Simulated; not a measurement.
# In5CoHo, a composed functional: a self-consistent calculation at fixed positions

Program: an electronic-structure code (development build), plane waves with its own PAW datasets. The cell is strained, with displaced atoms. It was generated, and needn't be a real material.

## Input

Lengths are in Å, energies in eV and positions fractional. Keys for the starting density, mixing and convergence are left out.

```yaml
crystal:
  lattice:
    - [4.434112, 0.025661, 0.059696]
    - [0.025661, 4.470831, 0.091332]
    - [0.097297, 0.148858, 7.328305]
  atoms:
    - { symbol: In, position: [0.943971, 0.490643, 0.297026] }
    - { symbol: In, position: [0.503057, 0.011359, 0.30857] }
    - { symbol: In, position: [0.035095, 0.500156, 0.693363] }
    - { symbol: In, position: [0.460825, 0.012639, 0.674695] }
    - { symbol: Co, position: [0.022829, 0.00238, 0.485639] }
    - { symbol: In, position: [0.51027, 0.501447, 0.990964] }
    - { symbol: Ho, position: [0.054363, 0.000399, 0.004235] }
kpoints:
  mp_grid: { grid: [4, 4, 3], shift: [0.5, 0.5, 0.5] }
magnetization:
  spin_polarized: false
scf:
  occupations: { method: fermi_dirac }
  lower_state_search: "off"
hamiltonian:
  pseudopotentials: { kind: paw }
  xc: { exchange: slater, correlation: pbe }
basis:
  ecutwfc: 420
```

## Result

- Free energy: -43064.1331 eV per cell, -6152.0190 eV per atom (its zero depends on the PAW datasets)
- Energy extrapolated to zero smearing: -43063.7677 eV per cell
- Valence electrons: 103
- k-points at the start of the run: 24
- Spin: not polarised

Electrons near each atom are the smooth valence density's integral over a sphere (radii in Å: In 1.40, Co 1.39, Ho 1.40). The spheres may overlap, only waves up to 11 Å⁻¹ are summed, and the values aren't ionic charges.

| Atom | Electrons |
|---|---|
| In 1 | 11.61 |
| In 2 | 11.69 |
| In 3 | 11.58 |
| In 4 | 11.66 |
| Co 5 | 16.88 |
| In 6 | 11.56 |
| Ho 7 | 19.07 |

Long-wave Fourier components of the smooth valence density, as its integral over the cell times exp(-iG·r), in electrons:

| h k l | d, Å | Re | Im |
|---|---|---|---|
| 0 0 1 | 7.322 | -2.16 | -2.04 |
| 0 1 0 | 4.468 | 21.7 | -2.23 |
| 1 0 0 | 4.433 | 20.0 | -8.09 |
| 0 1 1 | 3.885 | -9.56 | -1.49 |
| 1 0 1 | 3.837 | 0.13 | -3.33 |
| 1 0 -1 | 3.748 | -12.9 | -0.54 |
| 0 1 -1 | 3.747 | -8.43 | 3.37 |
| 0 0 2 | 3.661 | 12.0 | 0.60 |
| 1 1 0 | 3.164 | 3.26 | -9.40 |
| 1 -1 0 | 3.130 | 3.34 | -10.2 |
| 1 1 1 | 2.956 | 15.2 | -3.40 |
| 0 1 2 | 2.890 | 20.1 | 1.31 |
| 1 -1 -1 | 2.888 | 19.7 | -1.57 |
| 1 -1 1 | 2.868 | 15.5 | -2.30 |

This state isn't known to be the ground state.
